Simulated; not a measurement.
# Se4CrNi2, r2SCAN with spin-orbit coupling: a self-consistent calculation at fixed positions

Program: an electronic-structure code (development build), plane waves with its own PAW datasets. The cell is a known structure type with other elements put in, at an estimated volume. It was generated, and needn't be a real material.

## Input

Lengths are in Å, energies in eV and positions fractional. Keys for the starting density, mixing and convergence are left out.

```yaml
crystal:
  lattice:
    - [0.0, 3.411665, 0.0]
    - [3.895071, -1.705832, 5.385295]
    - [2.980204, 0.0, -5.385295]
  atoms:
    - { symbol: Se, position: [0.6353, 0.2706, 0.9746] }
    - { symbol: Se, position: [0.3647, 0.7294, 0.0254] }
    - { symbol: Cr, position: [0.0, 0.0, 0.0], spin: 3, spin_axis: [0.4842, 0.0, -0.87496] }
    - { symbol: Se, position: [0.899, 0.798, 0.554] }
    - { symbol: Se, position: [0.101, 0.202, 0.446] }
    - { symbol: Ni, position: [0.2575, 0.515, 0.32], spin: -2, spin_axis: [0.4842, 0.0, -0.87496] }
    - { symbol: Ni, position: [0.7425, 0.485, 0.68], spin: 2, spin_axis: [0.4842, 0.0, -0.87496] }
kpoints:
  mp_grid: { grid: [6, 3, 3], shift: [0.0, 0.0, 0.5] }
magnetization:
  noncollinear: true
  spin_orbit: true
scf:
  occupations: { method: gaussian, width: 0.0123 }
hamiltonian:
  pseudopotentials: { kind: paw_fr }
  xc: r2scan
basis:
  ecutwfc: 500
```

## Result

- Free energy: -36971.1442 eV per cell, -5281.5920 eV per atom (its zero depends on the PAW datasets)
- Energy extrapolated to zero smearing: -36971.1441 eV per cell
- Valence electrons: 114
- k-points at the start of the run: 54
- Spin: spinor wavefunctions
- Total spin moment of the cell: about (1.3, 0.0, -2.3) μB

Electrons near each atom are the smooth valence density's integral over a sphere (radii in Å: Se 1.40, Cr 1.40, Ni 1.38). The spheres may overlap, only waves up to 11 Å⁻¹ are summed, and the values aren't ionic charges. The spin moments are the program's own, under a smooth weight round each atom that overlaps its neighbours', so an atom can show some of a neighbour's spin and they needn't add up to the total.

| Atom | Electrons | Spin moment (x, y, z), μB |
|---|---|---|
| Se 1 | 15.08 | -0.03, 0.00, 0.06 |
| Se 2 | 15.08 | -0.01, 0.00, 0.01 |
| Cr 3 | 13.36 | 1.28, 0.00, -2.31 |
| Se 4 | 15.08 | -0.03, 0.00, 0.05 |
| Se 5 | 15.08 | -0.02, 0.00, 0.03 |
| Ni 6 | 17.37 | -0.53, 0.00, 0.95 |
| Ni 7 | 17.35 | 0.52, 0.00, -0.94 |

Long-wave Fourier components of the smooth valence density, as its integral over the cell times exp(-iG·r), in electrons:

| h k l | d, Å | Re | Im |
|---|---|---|---|
| 0 1 0 | 6.016 | -15.8 | 0.00 |
| 0 0 1 | 5.571 | -0.51 | 0.00 |
| 0 1 -1 | 5.385 | 16.2 | -0.04 |
| 0 1 1 | 3.425 | 11.4 | 0.02 |
| 0 2 -1 | 3.297 | 4.01 | 0.01 |
| 1 0 0 | 3.282 | 11.8 | -0.01 |
| 1 -1 0 | 3.282 | 11.8 | 0.01 |
| 0 1 -2 | 3.075 | 11.1 | 0.01 |
| 0 2 0 | 3.008 | -3.09 | 0.00 |
| 1 0 -1 | 2.983 | 10.5 | 0.01 |
| 1 -1 1 | 2.983 | 10.5 | -0.01 |
| 0 0 2 | 2.785 | 28.0 | 0.02 |
| 1 0 1 | 2.695 | -48.8 | 0.00 |
| 1 -1 -1 | 2.695 | -48.8 | 0.00 |

This state isn't known to be the ground state.
